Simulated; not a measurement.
# Zn4Tm2, a composed functional +U: a self-consistent calculation at fixed positions

Program: an electronic-structure code (development build), plane waves with its own PAW datasets. The cell matches entry 1539735 of the Crystallography Open Database, at 1.003 times its volume per atom.

## Input

Lengths are in Å, energies in eV and positions fractional. Keys for the starting density, mixing and convergence are left out.

```yaml
crystal:
  lattice:
    - [-2.218608, 3.477805, 3.802113]
    - [4.437217, 0.0, 0.0]
    - [2.218608, 3.477805, -3.802113]
  atoms:
    - { symbol: Zn, position: [0.205, 0.167, 0.871] }
    - { symbol: Zn, position: [0.629, 0.167, 0.295] }
    - { symbol: Zn, position: [0.795, 0.833, 0.129] }
    - { symbol: Zn, position: [0.371, 0.833, 0.705] }
    - { symbol: Tm, position: [0.81, 0.56, 0.69] }
    - { symbol: Tm, position: [0.19, 0.44, 0.31] }
kpoints:
  mp_grid: { grid: [4, 5, 4], shift: [0.5, 0.5, 0.5] }
magnetization:
  spin_polarized: false
scf:
  occupations: { method: fermi_dirac }
hamiltonian:
  pseudopotentials: { kind: paw }
  xc:
    exchange: { pbe: { weight: 1.0, kappa: 1.033, mu: 0.1801 } }
    correlation: pbe
  hubbard:
    projectors: all-electron-ortho-atomic
    sites: [{ species: Tm, l: f, u: 5.14, j: 0.66 }]
basis:
  ecutwfc: 420
```

## Result

- Free energy: -38936.6268 eV per cell, -6489.4378 eV per atom (its zero depends on the PAW datasets)
- Energy extrapolated to zero smearing: -38936.4582 eV per cell
- Valence electrons: 94
- k-points at the start of the run: 26
- Spin: not polarised

Electrons near each atom are the smooth valence density's integral over a sphere (radii in Å: Zn 1.40, Tm 1.40). The spheres may overlap, only waves up to 11 Å⁻¹ are summed, and the values aren't ionic charges.

| Atom | Electrons |
|---|---|
| Zn 1 | 11.38 |
| Zn 2 | 11.38 |
| Zn 3 | 11.38 |
| Zn 4 | 11.38 |
| Tm 5 | 20.96 |
| Tm 6 | 20.96 |

Eigenvalues of the Hubbard occupation matrices (for one spin):

- Tm 5 4f: 0.45 0.99 0.99 0.99 0.99 1.00 1.00
- Tm 6 4f: 0.45 0.99 0.99 0.99 0.99 1.00 1.00

Long-wave Fourier components of the smooth valence density, as its integral over the cell times exp(-iG·r), in electrons:

| h k l | d, Å | Re | Im |
|---|---|---|---|
| 0 0 1 | 5.132 | -5.95 | 0.00 |
| 1 0 0 | 5.132 | 5.95 | 0.00 |
| 1 -1 -1 | 3.833 | -14.2 | 0.00 |
| 0 1 0 | 3.833 | -14.2 | 0.00 |
| 1 0 -1 | 3.802 | 6.82 | 0.00 |
| 1 0 1 | 3.478 | -1.72 | 0.00 |
| 1 -1 -2 | 2.667 | 26.5 | 0.00 |
| 2 -1 -1 | 2.667 | -26.5 | 0.00 |
| 0 1 -1 | 2.667 | 26.5 | 0.00 |
| 1 1 0 | 2.667 | -26.5 | 0.00 |
| 0 1 2 | 2.575 | 40.3 | 0.00 |
| 2 -1 0 | 2.575 | 40.3 | 0.00 |
| 1 1 1 | 2.575 | 40.3 | 0.00 |
| 1 -1 1 | 2.575 | 40.3 | 0.00 |

This state isn't known to be the ground state.
